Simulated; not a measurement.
# Au8Te15F, r2SCAN: a self-consistent calculation at fixed positions

Program: an electronic-structure code (development build), plane waves with its own PAW datasets. The cell is a crystal's, with a point defect. It was generated, and needn't be a real material.

## Input

Lengths are in Å, energies in eV and positions fractional. Keys for the starting density, mixing and convergence are left out.

```yaml
crystal:
  lattice:
    - [7.137257, 4.586958, 0.085086]
    - [7.144616, -4.598962, 0.046853]
    - [-0.100064, -0.043971, -10.22337]
  atoms:
    - { symbol: Au, position: [0.994738, 0.008867, 0.003797] }
    - { symbol: Au, position: [0.012809, 0.000922, 0.496124] }
    - { symbol: Au, position: [0.995383, 0.501875, 0.995735] }
    - { symbol: Au, position: [0.989842, 0.508916, 0.495602] }
    - { symbol: Au, position: [0.499832, 0.010527, 0.985862] }
    - { symbol: Au, position: [0.522693, 0.987513, 0.512814] }
    - { symbol: Au, position: [0.494079, 0.48194, 0.995914] }
    - { symbol: Au, position: [0.514492, 0.478594, 0.528754] }
    - { symbol: Te, position: [0.327521, 0.362714, 0.366001] }
    - { symbol: Te, position: [0.334347, 0.351289, 0.847744] }
    - { symbol: Te, position: [0.319191, 0.841954, 0.370526] }
    - { symbol: Te, position: [0.345596, 0.836857, 0.870335] }
    - { symbol: Te, position: [0.844806, 0.336947, 0.374405] }
    - { symbol: Te, position: [0.860469, 0.324863, 0.825744] }
    - { symbol: Te, position: [0.840512, 0.841737, 0.357116] }
    - { symbol: Te, position: [0.85435, 0.834422, 0.849788] }
    - { symbol: Te, position: [0.124415, 0.176123, 0.151684] }
    - { symbol: Te, position: [0.152728, 0.145079, 0.654626] }
    - { symbol: Te, position: [0.161551, 0.645626, 0.128226] }
    - { symbol: Te, position: [0.147926, 0.664006, 0.651391] }
    - { symbol: F, position: [0.643529, 0.183658, 0.147145] }
    - { symbol: Te, position: [0.683942, 0.151598, 0.64403] }
    - { symbol: Te, position: [0.644903, 0.666103, 0.14153] }
    - { symbol: Te, position: [0.651058, 0.636233, 0.637036] }
kpoints:
  mp_grid: { grid: [3, 3, 2], shift: [0.0, 0.0, 0.5] }
magnetization:
  spin_polarized: false
scf:
  occupations: { method: fermi_dirac }
  lower_state_search: "off"
hamiltonian:
  pseudopotentials: { kind: paw }
  xc: r2scan
basis:
  ecutwfc: 500
```

## Result

- Free energy: -211036.5025 eV per cell, -8793.1876 eV per atom (its zero depends on the PAW datasets)
- Energy extrapolated to zero smearing: -211036.2931 eV per cell
- Valence electrons: 399
- k-points at the start of the run: 9
- Spin: not polarised

Electrons near each atom are the smooth valence density's integral over a sphere (radii in Å: Au 1.40, Te 1.40, F 0.96). The spheres may overlap, only waves up to 11 Å⁻¹ are summed, and the values aren't ionic charges.

| Atom | Electrons |
|---|---|
| Au 1 | 17.81 |
| Au 2 | 17.94 |
| Au 3 | 17.84 |
| Au 4 | 17.88 |
| Au 5 | 17.68 |
| Au 6 | 17.78 |
| Au 7 | 17.80 |
| Au 8 | 18.04 |
| Te 9 | 13.95 |
| Te 10 | 14.04 |
| Te 11 | 13.96 |
| Te 12 | 13.96 |
| Te 13 | 13.99 |
| Te 14 | 13.99 |
| Te 15 | 13.96 |
| Te 16 | 13.98 |
| Te 17 | 13.99 |
| Te 18 | 14.03 |
| Te 19 | 13.98 |
| Te 20 | 13.97 |
| F 21 | 6.58 |
| Te 22 | 14.03 |
| Te 23 | 13.94 |
| Te 24 | 14.15 |

Long-wave Fourier components of the smooth valence density, as the integral over the cell of the density times exp(-iG·r), in electrons:

| h k l | d, Å | Re | Im |
|---|---|---|---|
| 0 0 1 | 10.222 | -8.88 | 17.6 |
| 0 1 0 | 7.732 | -7.77 | 2.08 |
| 1 0 0 | 7.719 | 13.2 | -3.43 |
| 1 1 0 | 7.140 | 6.24 | -4.68 |
| 1 0 -1 | 6.212 | 5.14 | -4.52 |
| 0 1 -1 | 6.176 | -8.32 | 0.62 |
| 0 1 1 | 6.157 | 3.45 | 5.55 |
| 1 0 1 | 6.109 | -5.71 | -17.6 |
| 1 1 -1 | 5.906 | -1.25 | -2.50 |
| 1 1 1 | 5.802 | -8.77 | 6.26 |
| 0 0 2 | 5.111 | 80.4 | 2.68 |
| 1 -1 0 | 4.593 | 5.68 | 5.02 |
| 1 0 -2 | 4.296 | -9.97 | -2.88 |
| 0 1 -2 | 4.270 | -0.03 | -4.14 |

This state isn't known to be the ground state.
